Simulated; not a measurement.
# LaBrTl2O4, r2SCAN: a self-consistent calculation at fixed positions

Program: an electronic-structure code (development build), plane waves with its own PAW datasets. The cell is a known structure type with other elements put in, at an estimated volume. It was generated, and needn't be a real material.

## Input

Lengths are in Å, energies in eV and positions fractional. Keys for the starting density, mixing and convergence are left out.

```yaml
crystal:
  lattice:
    - [3.89371, 0.0, 0.0]
    - [0.0, 3.89371, 0.0]
    - [0.0, 0.0, 9.194416]
  atoms:
    - { symbol: La, position: [0.0, 0.0, 0.0] }
    - { symbol: Br, position: [0.0, 0.0, 0.5] }
    - { symbol: Tl, position: [0.5, 0.5, 0.7277] }
    - { symbol: Tl, position: [0.5, 0.5, 0.2723] }
    - { symbol: O, position: [0.5, 0.0, 0.85] }
    - { symbol: O, position: [0.0, 0.5, 0.85] }
    - { symbol: O, position: [0.5, 0.0, 0.15] }
    - { symbol: O, position: [0.0, 0.5, 0.15] }
kpoints:
  mp_grid: { grid: [5, 5, 2], shift: [0.5, 0.5, 0.0] }
magnetization:
  spin_polarized: false
scf:
  occupations: { method: cold, width: 0.0382 }
  lower_state_search: "off"
hamiltonian:
  pseudopotentials: { kind: paw }
  xc: r2scan
total_charge: 2
basis:
  ecutwfc: 500
```

## Result

- Free energy: -34263.7703 eV per cell, -4282.9713 eV per atom (its zero depends on the PAW datasets)
- Energy extrapolated to zero smearing: -34263.7683 eV per cell
- Valence electrons: 66
- k-points at the start of the run: 12
- Spin: not polarised

Electrons near each atom are the smooth valence density's integral over a sphere (radii in Å: La 1.40, Br 1.40, Tl 1.40, O 0.95). The spheres may overlap, only waves up to 11 Å⁻¹ are summed, and the values aren't ionic charges.

| Atom | Electrons |
|---|---|
| La 1 | 8.28 |
| Br 2 | 5.75 |
| Tl 3 | 10.98 |
| Tl 4 | 10.98 |
| O 5 | 5.54 |
| O 6 | 5.54 |
| O 7 | 5.54 |
| O 8 | 5.54 |

Long-wave Fourier components of the smooth valence density, as its integral over the cell times exp(-iG·r), in electrons:

| h k l | d, Å | Re | Im |
|---|---|---|---|
| 0 0 1 | 9.194 | 13.7 | 0.00 |
| 0 0 2 | 4.597 | -13.3 | 0.00 |
| 0 1 0 | 3.894 | -7.01 | 0.00 |
| 1 0 0 | 3.894 | -7.01 | 0.00 |
| 0 1 1 | 3.586 | 3.82 | 0.00 |
| 0 1 -1 | 3.586 | 3.82 | 0.00 |
| 1 0 1 | 3.586 | 3.82 | 0.00 |
| 1 0 -1 | 3.586 | 3.82 | 0.00 |
| 0 0 3 | 3.065 | -10.2 | 0.00 |
| 0 1 2 | 2.971 | 19.8 | 0.00 |
| 0 1 -2 | 2.971 | 19.8 | 0.00 |
| 1 0 2 | 2.971 | 19.8 | 0.00 |
| 1 0 -2 | 2.971 | 19.8 | 0.00 |
| 1 1 0 | 2.753 | 1.46 | 0.00 |

This state isn't known to be the ground state.
